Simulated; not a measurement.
# Eu2ZnAu6, PBE: a self-consistent calculation at fixed positions

Program: an electronic-structure code (development build), plane waves with its own PAW datasets. The cell is a known structure type with other elements put in, then strained and with its atoms displaced. It was generated, and needn't be a real material.

## Input

Lengths are in Å, energies in eV and positions fractional. Keys for the starting density, mixing and convergence are left out.

```yaml
crystal:
  lattice:
    - [6.423328, -0.032628, 0.074394]
    - [-3.23992, 5.60931, -0.055854]
    - [0.055399, -0.016043, 4.87163]
  atoms:
    - { symbol: Eu, position: [0.315912, 0.639137, 0.275122] }
    - { symbol: Eu, position: [0.738763, 0.337247, 0.755622] }
    - { symbol: Zn, position: [0.976531, 0.997251, 0.996964] }
    - { symbol: Au, position: [0.854358, 0.183339, 0.261517] }
    - { symbol: Au, position: [0.81444, 0.620086, 0.160602] }
    - { symbol: Au, position: [0.342576, 0.1473, 0.295642] }
    - { symbol: Au, position: [0.118522, 0.82448, 0.740218] }
    - { symbol: Au, position: [0.653051, 0.829981, 0.802069] }
    - { symbol: Au, position: [0.173393, 0.320737, 0.791328] }
kpoints:
  mp_grid: { grid: [3, 3, 4], shift: [0.0, 0.5, 0.5] }
magnetization:
  spin_polarized: false
scf:
  occupations: { method: fermi_dirac }
  lower_state_search: "off"
hamiltonian:
  pseudopotentials: { kind: paw }
  xc: pbe
basis:
  ecutwfc: 420
```

## Result

- Free energy: -99732.2834 eV per cell, -11081.3648 eV per atom (its zero depends on the PAW datasets)
- Energy extrapolated to zero smearing: -99731.3995 eV per cell
- Valence electrons: 160
- k-points at the start of the run: 18
- Spin: not polarised

Electrons near each atom are the smooth valence density's integral over a sphere (radii in Å: Eu 1.40, Zn 1.40, Au 1.40). The spheres may overlap, only waves up to 11 Å⁻¹ are summed, and the values aren't ionic charges.

| Atom | Electrons |
|---|---|
| Eu 1 | 14.76 |
| Eu 2 | 14.97 |
| Zn 3 | 14.08 |
| Au 4 | 18.15 |
| Au 5 | 18.12 |
| Au 6 | 17.85 |
| Au 7 | 18.12 |
| Au 8 | 18.20 |
| Au 9 | 18.19 |

Long-wave Fourier components of the smooth valence density, as its integral over the cell times exp(-iG·r), in electrons:

| h k l | d, Å | Re | Im |
|---|---|---|---|
| 1 -1 0 | 5.593 | 8.87 | 1.39 |
| 0 1 0 | 5.593 | 7.19 | -3.70 |
| 1 0 0 | 5.545 | 21.6 | 4.86 |
| 0 0 1 | 4.871 | 19.5 | 2.06 |
| 1 -1 1 | 3.716 | 11.9 | 6.86 |
| 1 0 1 | 3.690 | 12.1 | 20.6 |
| 0 1 -1 | 3.685 | 10.9 | 4.23 |
| 0 1 1 | 3.661 | -6.06 | 10.5 |
| 1 -1 -1 | 3.632 | 19.3 | -1.03 |
| 1 0 -1 | 3.630 | 13.4 | 6.54 |
| 1 -2 0 | 3.239 | 4.46 | -3.86 |
| 2 -1 0 | 3.211 | 2.54 | -11.1 |
| 1 1 0 | 3.211 | 2.64 | -6.49 |
| 2 -2 0 | 2.797 | -36.6 | 5.25 |

This state isn't known to be the ground state.
